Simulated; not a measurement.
# CdVO3, r2SCAN +U: a self-consistent calculation at fixed positions

Program: an electronic-structure code (development build), plane waves with its own PAW datasets. The cell is a known structure type with other elements put in, then strained and with its atoms displaced. It was generated, and needn't be a real material.

## Input

Lengths are in Å, energies in eV and positions fractional. Keys for the starting density, mixing and convergence are left out.

```yaml
crystal:
  lattice:
    - [3.743162, -0.015517, 0.001819]
    - [-0.015517, 3.75502, 0.017288]
    - [0.002244, 0.021334, 4.655425]
  atoms:
    - { symbol: Cd, position: [0.949012, 0.038508, 0.980148] }
    - { symbol: V, position: [0.542625, 0.515501, 0.572944] }
    - { symbol: O, position: [0.57833, 0.471232, 0.219414] }
    - { symbol: O, position: [0.45719, 0.056787, 0.664019] }
    - { symbol: O, position: [0.023161, 0.506713, 0.65614] }
kpoints:
  mp_grid: { grid: [5, 5, 4], shift: [0.0, 0.0, 0.5] }
magnetization:
  spin_polarized: true
scf:
  occupations: { method: gaussian, width: 0.1057 }
hamiltonian:
  pseudopotentials: { kind: paw }
  xc: r2scan
  hubbard:
    projectors: all-electron-ortho-atomic
    sites: [{ species: V, l: d, u_eff: 1.03 }]
basis:
  ecutwfc: 500
```

## Result

- Free energy: -12891.2737 eV per cell, -2578.2547 eV per atom (its zero depends on the PAW datasets)
- Energy extrapolated to zero smearing: -12891.2716 eV per cell
- Valence electrons: 51
- k-points at the start of the run: 50
- Spin: collinear
- Total spin moment of the cell: about 1.0 μB

Electrons near each atom are the smooth valence density's integral over a sphere (radii in Å: Cd 1.40, V 1.40, O 0.95). The spheres may overlap, only waves up to 11 Å⁻¹ are summed, and the values aren't ionic charges. The spin moments are the program's own, from other spheres that don't overlap.

| Atom | Electrons | Spin moment, μB |
|---|---|---|
| Cd 1 | 18.50 | 0.02 |
| V 2 | 13.88 | 0.66 |
| O 3 | 5.73 | -0.06 |
| O 4 | 5.76 | 0.00 |
| O 5 | 5.76 | 0.01 |

Eigenvalues of the Hubbard occupation matrices (spin up; spin down):

- V 2 3d: 0.26 0.28 0.30 0.35 0.92; 0.14 0.21 0.22 0.28 0.31

Long-wave Fourier components of the smooth valence density, as the integral over the cell of the density times exp(-iG·r), in electrons:

| h k l | d, Å | Re | Im |
|---|---|---|---|
| 0 0 1 | 4.655 | 2.30 | 10.5 |
| 0 1 0 | 3.755 | 0.19 | -5.23 |
| 1 0 0 | 3.743 | 1.14 | 7.57 |
| 0 1 1 | 2.936 | 19.9 | -0.99 |
| 1 0 1 | 2.918 | 20.5 | 5.62 |
| 1 0 -1 | 2.916 | 16.2 | 1.54 |
| 0 1 -1 | 2.910 | 18.9 | -5.59 |
| 1 -1 0 | 2.662 | 13.5 | 0.71 |
| 1 1 0 | 2.640 | 14.8 | -1.78 |
| 0 0 2 | 2.328 | 8.29 | -10.6 |
| 1 -1 -1 | 2.317 | 8.27 | 11.6 |
| 1 -1 1 | 2.305 | 6.49 | 2.99 |
| 1 1 1 | 2.304 | 8.70 | -3.11 |
| 1 1 -1 | 2.289 | 10.6 | 7.55 |

This state isn't known to be the ground state.
